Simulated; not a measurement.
# H6AuF2, LDA: a self-consistent calculation at fixed positions

Program: an electronic-structure code (development build), plane waves with its own PAW datasets. The cell is a known structure type with other elements put in, at an estimated volume. It was generated, and needn't be a real material.

## Input

Lengths are in Å, energies in eV and positions fractional. Keys for the starting density, mixing and convergence are left out.

```yaml
crystal:
  lattice:
    - [4.579341, 0.0, 0.0]
    - [-0.962547, 4.500618, 0.0]
    - [-0.055992, -0.944759, 4.545489]
  atoms:
    - { symbol: H, position: [0.0836, 0.7671, 0.6794] }
    - { symbol: H, position: [0.9164, 0.2329, 0.3206] }
    - { symbol: H, position: [0.3057, 0.9531, 0.2026] }
    - { symbol: H, position: [0.6943, 0.0469, 0.7974] }
    - { symbol: Au, position: [0.0, 0.0, 0.0] }
    - { symbol: F, position: [0.5392, 0.4276, 0.5536] }
    - { symbol: F, position: [0.4608, 0.5724, 0.4464] }
    - { symbol: H, position: [0.2282, 0.3219, 0.9101] }
    - { symbol: H, position: [0.7718, 0.6781, 0.0899] }
kpoints:
  mp_grid: { grid: [4, 4, 4], shift: [0.5, 0.5, 0.0] }
magnetization:
  spin_polarized: false
scf:
  occupations: { method: fermi_dirac, width: 0.0421 }
  lower_state_search: "off"
hamiltonian:
  pseudopotentials: { kind: paw }
  xc: lda
basis:
  ecutwfc: 420
```

## Result

- Free energy: -14529.6576 eV per cell, -1614.4064 eV per atom (its zero depends on the PAW datasets)
- Energy extrapolated to zero smearing: -14529.6444 eV per cell
- Valence electrons: 39
- k-points at the start of the run: 32
- Spin: not polarised

Electrons near each atom are the smooth valence density's integral over a sphere (radii in Å: H 0.66, Au 1.40, F 0.96). The spheres may overlap, only waves up to 11 Å⁻¹ are summed, and the values aren't ionic charges.

| Atom | Electrons |
|---|---|
| H 1 | 0.56 |
| H 2 | 0.56 |
| H 3 | 0.56 |
| H 4 | 0.56 |
| Au 5 | 18.16 |
| F 6 | 8.09 |
| F 7 | 8.09 |
| H 8 | 0.56 |
| H 9 | 0.56 |

Long-wave Fourier components of the smooth valence density, as its integral over the cell times exp(-iG·r), in electrons:

| h k l | d, Å | Re | Im |
|---|---|---|---|
| 0 0 1 | 4.545 | 4.75 | 0.00 |
| 1 0 0 | 4.471 | 4.31 | 0.00 |
| 0 1 0 | 4.406 | 5.09 | 0.00 |
| 0 1 -1 | 3.545 | 21.0 | 0.00 |
| 1 -1 0 | 3.544 | 21.5 | 0.00 |
| 1 0 -1 | 3.280 | 22.8 | 0.00 |
| 1 0 1 | 3.103 | 20.3 | 0.00 |
| 1 -1 1 | 2.973 | 6.85 | 0.00 |
| 0 1 1 | 2.884 | 20.9 | 0.00 |
| 1 1 0 | 2.846 | 20.4 | 0.00 |
| 1 -1 -1 | 2.646 | 1.99 | 0.00 |
| 1 1 -1 | 2.617 | 2.54 | 0.00 |
| 0 0 2 | 2.273 | 14.2 | 0.00 |
| 1 1 1 | 2.250 | -2.66 | 0.00 |

This state isn't known to be the ground state.
